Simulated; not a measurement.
# Pb4O2F2Cl2, PBE: a self-consistent calculation at fixed positions

Program: an electronic-structure code (development build), plane waves with its own PAW datasets. The cell is strained, with displaced atoms. It was generated, and needn't be a real material.

## Input

Lengths are in Å, energies in eV and positions fractional. Keys for the starting density, mixing and convergence are left out.

```yaml
crystal:
  lattice:
    - [-5.832543, 0.070446, 0.063387]
    - [0.070505, -5.910842, -0.163639]
    - [-0.104715, 3.134593, 6.11176]
  atoms:
    - { symbol: Pb, position: [0.749246, 0.858461, 0.231042] }
    - { symbol: Pb, position: [0.238213, 0.441475, 0.310985] }
    - { symbol: Pb, position: [0.761274, 0.684386, 0.746755] }
    - { symbol: Pb, position: [0.21365, 0.071703, 0.691128] }
    - { symbol: O, position: [0.031189, 0.281634, 0.496001] }
    - { symbol: O, position: [0.01123, 0.731932, 0.496147] }
    - { symbol: F, position: [0.527707, 0.207736, 0.466387] }
    - { symbol: F, position: [0.526923, 0.795395, 0.525082] }
    - { symbol: Cl, position: [0.852967, 0.245378, 0.010697] }
    - { symbol: Cl, position: [0.237491, 0.74498, 0.997456] }
kpoints:
  mp_grid: { grid: [3, 4, 3], shift: [0.0, 0.5, 0.5] }
magnetization:
  spin_polarized: false
scf:
  occupations: { method: fermi_dirac }
  lower_state_search: "off"
hamiltonian:
  pseudopotentials: { kind: paw }
  xc: pbe
basis:
  ecutwfc: 420
```

## Result

- Free energy: -52538.8046 eV per cell, -5253.8805 eV per atom (its zero depends on the PAW datasets)
- Energy extrapolated to zero smearing: -52538.8046 eV per cell
- Valence electrons: 96
- k-points at the start of the run: 18
- Spin: not polarised

Electrons near each atom are the smooth valence density's integral over a sphere (radii in Å: Pb 1.40, O 0.95, F 0.96, Cl 1.28). The spheres may overlap, only waves up to 11 Å⁻¹ are summed, and the values aren't ionic charges.

| Atom | Electrons |
|---|---|
| Pb 1 | 11.77 |
| Pb 2 | 12.07 |
| Pb 3 | 11.82 |
| Pb 4 | 11.96 |
| O 5 | 5.52 |
| O 6 | 5.70 |
| F 7 | 6.66 |
| F 8 | 6.70 |
| Cl 9 | 6.22 |
| Cl 10 | 6.17 |

Long-wave Fourier components of the smooth valence density, as its integral over the cell times exp(-iG·r), in electrons:

| h k l | d, Å | Re | Im |
|---|---|---|---|
| 0 0 1 | 6.022 | -19.8 | -0.82 |
| 1 0 0 | 5.830 | 6.34 | -0.33 |
| 0 1 -1 | 5.423 | 2.98 | -3.40 |
| 0 1 0 | 5.184 | 3.88 | 9.49 |
| 1 0 1 | 4.234 | 4.02 | 8.28 |
| 1 0 -1 | 4.145 | 3.69 | 4.16 |
| 1 -1 1 | 4.033 | 16.9 | 6.86 |
| 1 1 -1 | 3.911 | -11.7 | -1.91 |
| 1 -1 0 | 3.896 | 11.3 | 6.49 |
| 1 1 0 | 3.853 | -18.8 | 0.88 |
| 0 1 -2 | 3.411 | -5.02 | 2.82 |
| 0 1 1 | 3.235 | -3.67 | 8.51 |
| 0 0 2 | 3.011 | 0.62 | -1.25 |
| 1 -1 2 | 2.985 | -30.7 | -2.96 |

This state isn't known to be the ground state.
